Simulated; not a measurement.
# TlSe2Ni2, PBE: a self-consistent calculation at fixed positions

Program: an electronic-structure code (development build), plane waves with its own PAW datasets. The cell is a known structure type with other elements put in, at an estimated volume. It was generated, and needn't be a real material.

## Input

Lengths are in Å, energies in eV and positions fractional. Keys for the starting density, mixing and convergence are left out.

```yaml
crystal:
  lattice:
    - [0.0, 3.819012, 0.0]
    - [3.819012, 0.0, 0.0]
    - [1.909506, 1.909506, -6.698323]
  atoms:
    - { symbol: Tl, position: [0.0, 0.0, 0.0] }
    - { symbol: Se, position: [0.3537, 0.3537, 0.2926] }
    - { symbol: Se, position: [0.6463, 0.6463, 0.7074] }
    - { symbol: Ni, position: [0.75, 0.25, 0.5] }
    - { symbol: Ni, position: [0.25, 0.75, 0.5] }
kpoints:
  mp_grid: { grid: [5, 5, 3], shift: [0.0, 0.0, 0.0] }
magnetization:
  spin_polarized: false
scf:
  occupations: { method: gaussian, width: 0.0807 }
  lower_state_search: "off"
hamiltonian:
  pseudopotentials: { kind: paw }
  xc: pbe
basis:
  ecutwfc: 420
```

## Result

- Free energy: -34063.0695 eV per cell, -6812.6139 eV per atom (its zero depends on the PAW datasets)
- Energy extrapolated to zero smearing: -34063.0639 eV per cell
- Valence electrons: 81
- k-points at the start of the run: 24
- Spin: not polarised

Electrons near each atom are the smooth valence density's integral over a sphere (radii in Å: Tl 1.40, Se 1.40, Ni 1.38). The spheres may overlap, only waves up to 11 Å⁻¹ are summed, and the values aren't ionic charges.

| Atom | Electrons |
|---|---|
| Tl 1 | 11.19 |
| Se 2 | 15.17 |
| Se 3 | 15.17 |
| Ni 4 | 17.86 |
| Ni 5 | 17.86 |

Long-wave Fourier components of the smooth valence density, as the integral over the cell of the density times exp(-iG·r), in electrons:

| h k l | d, Å | Re | Im |
|---|---|---|---|
| 0 0 1 | 6.698 | -30.3 | 0.00 |
| 0 1 0 | 3.673 | -6.46 | 0.00 |
| 0 1 1 | 3.673 | -6.46 | 0.00 |
| 1 0 0 | 3.673 | -6.46 | 0.00 |
| 1 0 1 | 3.673 | -6.46 | 0.00 |
| 0 0 2 | 3.349 | 16.3 | 0.00 |
| 0 1 2 | 2.902 | 26.3 | 0.00 |
| 0 1 -1 | 2.902 | 26.3 | 0.00 |
| 1 0 2 | 2.902 | 26.3 | 0.00 |
| 1 0 -1 | 2.902 | 26.3 | 0.00 |
| 1 1 1 | 2.700 | 0.55 | 0.00 |
| 1 -1 0 | 2.700 | 0.56 | 0.00 |
| 1 1 0 | 2.505 | 25.2 | 0.00 |
| 1 1 2 | 2.505 | 25.2 | 0.00 |

This state isn't known to be the ground state. Spin polarisation was switched off, and a magnetic state may lie much lower.
